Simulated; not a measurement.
# Sr4Cu5S4AuO4, PBE +U: a self-consistent calculation at fixed positions

Program: an electronic-structure code (development build), plane waves with its own PAW datasets. The cell is a crystal's, with a point defect. It was generated, and needn't be a real material.

## Input

Lengths are in Å, energies in eV and positions fractional. Keys for the starting density, mixing and convergence are left out.

```yaml
crystal:
  lattice:
    - [-0.05515, 7.625686, 0.126509]
    - [3.819634, -0.027575, 0.094568]
    - [1.676287, 1.745652, -8.928786]
  atoms:
    - { symbol: Sr, position: [0.295096, 0.585649, 0.818719] }
    - { symbol: Sr, position: [0.793802, 0.591175, 0.817191] }
    - { symbol: Sr, position: [0.194548, 0.411509, 0.182965] }
    - { symbol: Sr, position: [0.70486, 0.410302, 0.184699] }
    - { symbol: Cu, position: [0.995938, 0.005946, 0.000817], spin: 1.0 }
    - { symbol: Cu, position: [0.5052, 0.002235, 0.003776], spin: 1.0 }
    - { symbol: S, position: [0.083389, 0.173955, 0.660408] }
    - { symbol: S, position: [0.590622, 0.176642, 0.656977] }
    - { symbol: S, position: [0.411274, 0.830255, 0.340292] }
    - { symbol: S, position: [0.913389, 0.832369, 0.344226] }
    - { symbol: Cu, position: [0.131199, 0.751216, 0.501499], spin: 1.0 }
    - { symbol: Cu, position: [0.622836, 0.749983, 0.50104], spin: 1.0 }
    - { symbol: Cu, position: [0.368626, 0.250758, 0.497718], spin: 1.0 }
    - { symbol: Au, position: [0.875428, 0.246059, 0.503144] }
    - { symbol: O, position: [0.001811, 0.507574, 0.002238] }
    - { symbol: O, position: [0.499001, 0.493637, 0.004684] }
    - { symbol: O, position: [0.245393, 0.981867, 0.997932] }
    - { symbol: O, position: [0.746358, 0.981075, 0.005974] }
kpoints:
  mp_grid: { grid: [3, 5, 2], shift: [0.5, 0.0, 0.0] }
magnetization:
  spin_polarized: true
scf:
  occupations: { method: fermi_dirac }
hamiltonian:
  pseudopotentials: { kind: paw }
  xc: pbe
  hubbard:
    sites: [{ species: Cu, l: d, u_eff: 1.54 }]
    projectors: all-electron-ortho-atomic
basis:
  ecutwfc: 420
```

## Result

- Free energy: -66339.9888 eV per cell, -3685.5549 eV per atom (its zero depends on the PAW datasets)
- Energy extrapolated to zero smearing: -66339.9442 eV per cell
- Valence electrons: 202
- k-points at the start of the run: 16
- Spin: collinear, with every site's spin moment under 0.01 μB

Electrons near each atom are the smooth valence density's integral over a sphere (radii in Å: Sr 1.40, Cu 1.40, S 1.32, Au 1.40, O 0.95). The spheres may overlap, only waves up to 11 Å⁻¹ are summed, and the values aren't ionic charges.

| Atom | Electrons |
|---|---|
| Sr 1 | 8.18 |
| Sr 2 | 8.17 |
| Sr 3 | 8.18 |
| Sr 4 | 8.18 |
| Cu 5 | 19.49 |
| Cu 6 | 19.46 |
| S 7 | 5.62 |
| S 8 | 5.59 |
| S 9 | 5.51 |
| S 10 | 5.67 |
| Cu 11 | 18.88 |
| Cu 12 | 18.84 |
| Cu 13 | 18.79 |
| Au 14 | 18.34 |
| O 15 | 5.73 |
| O 16 | 5.72 |
| O 17 | 5.71 |
| O 18 | 5.75 |

Long-wave Fourier components of the smooth valence density, as its integral over the cell times exp(-iG·r), in electrons:

| h k l | d, Å | Re | Im |
|---|---|---|---|
| 0 0 1 | 8.996 | -10.2 | -0.60 |
| 1 0 0 | 7.508 | 0.06 | -0.40 |
| 1 0 1 | 6.338 | 0.74 | 3.02 |
| 1 0 -1 | 5.322 | 1.25 | 2.12 |
| 0 0 2 | 4.498 | 94.9 | -2.10 |
| 1 0 2 | 4.197 | -0.10 | -2.00 |
| 0 1 0 | 3.771 | 18.6 | 2.33 |
| 2 0 0 | 3.754 | 16.6 | -3.60 |
| 2 0 1 | 3.703 | 20.9 | 0.21 |
| 0 1 1 | 3.696 | 18.3 | -2.23 |
| 1 0 -2 | 3.590 | -3.29 | -1.72 |
| 1 -1 0 | 3.428 | 1.79 | 0.66 |
| 1 1 1 | 3.358 | 1.33 | 0.79 |
| 1 1 0 | 3.314 | -1.32 | 1.85 |

This state isn't known to be the ground state.
